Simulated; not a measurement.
# CH4, r2SCAN: a self-consistent calculation at fixed positions

Program: an electronic-structure code (development build), plane waves with its own PAW datasets. The system is an isolated atom, molecule or cluster in a periodic box.

## Input

Lengths are in Å, energies in eV and positions fractional. Keys for the starting density, mixing and convergence are left out.

```yaml
crystal:
  lattice:
    - [10.781759, 0.0, 0.0]
    - [0.0, 10.689664, 0.0]
    - [0.0, 0.0, 10.625247]
  atoms:
    - { symbol: C, position: [0.504919385, 0.480341282, 0.509166093], spin: 1.0 }
    - { symbol: H, position: [0.420548239, 0.478708378, 0.557451625] }
    - { symbol: H, position: [0.523427481, 0.576862788, 0.479046647] }
    - { symbol: H, position: [0.502960991, 0.423137212, 0.431067839] }
    - { symbol: H, position: [0.579451761, 0.453515573, 0.568932161] }
kpoints:
  mp_grid: { grid: [1, 1, 1], shift: [0.0, 0.0, 0.0] }
magnetization:
  spin_polarized: true
scf:
  occupations: { method: fermi_dirac }
hamiltonian:
  pseudopotentials: { kind: paw }
  xc: r2scan
basis:
  ecutwfc: 500
total_charge: 1
```

## Result

- Free energy: -304.5764 eV per cell, -60.9153 eV per atom (its zero depends on the PAW datasets)
- Energy extrapolated to zero smearing: -304.5755 eV per cell
- Valence electrons: 7
- k-points at the start of the run: 1
- Spin: collinear
- Total spin moment of the cell: about 1.0 μB

Electrons near each atom are the smooth valence density's integral over a sphere (radii in Å: C 1.06, H 0.66). The spheres may overlap, only waves up to 11 Å⁻¹ are summed, and the values aren't ionic charges. The spin moments are the program's own, from other spheres that don't overlap.

| Atom | Electrons | Spin moment, μB |
|---|---|---|
| C 1 | 4.53 | 0.10 |
| H 2 | 0.88 | 0.03 |
| H 3 | 0.65 | 0.21 |
| H 4 | 0.94 | -0.01 |
| H 5 | 0.81 | 0.07 |

Long-wave Fourier components of the smooth valence density, as its integral over the cell times exp(-iG·r), in electrons:

| h k l | d, Å | Re | Im |
|---|---|---|---|
| 1 0 0 | 10.782 | -6.57 | 0.21 |
| 0 1 0 | 10.690 | -6.56 | -0.86 |
| 0 0 1 | 10.625 | -6.57 | 0.38 |
| 1 1 0 | 7.591 | 6.19 | 0.62 |
| 1 -1 0 | 7.591 | 6.13 | -0.98 |
| 1 0 1 | 7.568 | 6.17 | -0.50 |
| 1 0 -1 | 7.568 | 6.19 | 0.12 |
| 0 1 1 | 7.536 | 6.15 | 0.39 |
| 0 1 -1 | 7.536 | 6.17 | 1.18 |
| 1 1 1 | 6.177 | -5.79 | -0.21 |
| 1 1 -1 | 6.177 | -5.84 | -0.91 |
| 1 -1 1 | 6.177 | -5.78 | 1.20 |
| 1 -1 -1 | 6.177 | -5.75 | 0.59 |
| 2 0 0 | 5.391 | 5.45 | -0.37 |

This state isn't known to be the ground state.
